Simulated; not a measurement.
# Rh6Ni2Te6, r2SCAN: a self-consistent calculation at fixed positions

Program: an electronic-structure code (development build), plane waves with its own PAW datasets. The cell is a known structure type with other elements put in, then strained and with its atoms displaced. It was generated, and needn't be a real material.

## Input

Lengths are in Å, energies in eV and positions fractional. Keys for the starting density, mixing and convergence are left out.

```yaml
crystal:
  lattice:
    - [9.379199, 0.091516, -0.058114]
    - [-4.610344, 8.04937, 0.071318]
    - [-0.026247, 0.02204, 4.193661]
  atoms:
    - { symbol: Rh, position: [0.186467, 0.207065, 0.242708] }
    - { symbol: Rh, position: [0.04374, 0.15135, 0.794246] }
    - { symbol: Rh, position: [0.845081, 0.027987, 0.271148] }
    - { symbol: Rh, position: [0.817879, 0.854259, 0.731179] }
    - { symbol: Rh, position: [0.981061, 0.818339, 0.260265] }
    - { symbol: Rh, position: [0.151372, 0.994295, 0.782294] }
    - { symbol: Ni, position: [0.676295, 0.357602, 0.211488] }
    - { symbol: Ni, position: [0.319512, 0.633853, 0.705935] }
    - { symbol: Te, position: [0.06649, 0.359793, 0.198228] }
    - { symbol: Te, position: [0.690334, 0.046309, 0.744522] }
    - { symbol: Te, position: [0.624205, 0.728062, 0.180274] }
    - { symbol: Te, position: [0.958994, 0.66892, 0.77785] }
    - { symbol: Te, position: [0.311943, 0.93551, 0.286267] }
    - { symbol: Te, position: [0.355835, 0.307477, 0.700556] }
kpoints:
  mp_grid: { grid: [3, 3, 4], shift: [0.0, 0.5, 0.5] }
magnetization:
  spin_polarized: false
scf:
  occupations: { method: fermi_dirac }
  lower_state_search: "off"
hamiltonian:
  pseudopotentials: { kind: paw }
  xc: r2scan
basis:
  ecutwfc: 500
```

## Result

- Free energy: -92141.6664 eV per cell, -6581.5476 eV per atom (its zero depends on the PAW datasets)
- Energy extrapolated to zero smearing: -92141.3904 eV per cell
- Valence electrons: 234
- k-points at the start of the run: 18
- Spin: not polarised

Electrons near each atom are the smooth valence density's integral over a sphere (radii in Å: Rh 1.40, Ni 1.38, Te 1.40). The spheres may overlap, only waves up to 11 Å⁻¹ are summed, and the values aren't ionic charges.

| Atom | Electrons |
|---|---|
| Rh 1 | 17.24 |
| Rh 2 | 17.30 |
| Rh 3 | 16.72 |
| Rh 4 | 16.78 |
| Rh 5 | 16.63 |
| Rh 6 | 16.88 |
| Ni 7 | 16.84 |
| Ni 8 | 16.91 |
| Te 9 | 14.43 |
| Te 10 | 14.17 |
| Te 11 | 14.16 |
| Te 12 | 14.30 |
| Te 13 | 14.01 |
| Te 14 | 14.31 |

Long-wave Fourier components of the smooth valence density, as its integral over the cell times exp(-iG·r), in electrons:

| h k l | d, Å | Re | Im |
|---|---|---|---|
| 1 0 0 | 8.184 | 44.1 | -5.97 |
| 0 1 0 | 8.094 | 42.7 | -0.10 |
| 1 -1 0 | 8.046 | 51.5 | 9.12 |
| 1 1 0 | 4.717 | 5.74 | 8.07 |
| 2 -1 0 | 4.689 | 18.8 | -9.79 |
| 1 -2 0 | 4.638 | 12.5 | 10.2 |
| 0 0 1 | 4.193 | 6.38 | 0.33 |
| 2 0 0 | 4.092 | -23.5 | -6.94 |
| 0 2 0 | 4.047 | -17.5 | 7.62 |
| 2 -2 0 | 4.023 | -23.0 | 13.0 |
| 1 -1 -1 | 3.743 | 13.8 | -8.87 |
| 1 0 -1 | 3.740 | -8.36 | 5.97 |
| 0 1 1 | 3.740 | -18.7 | 0.41 |
| 1 0 1 | 3.723 | 23.7 | 9.02 |

This state isn't known to be the ground state.
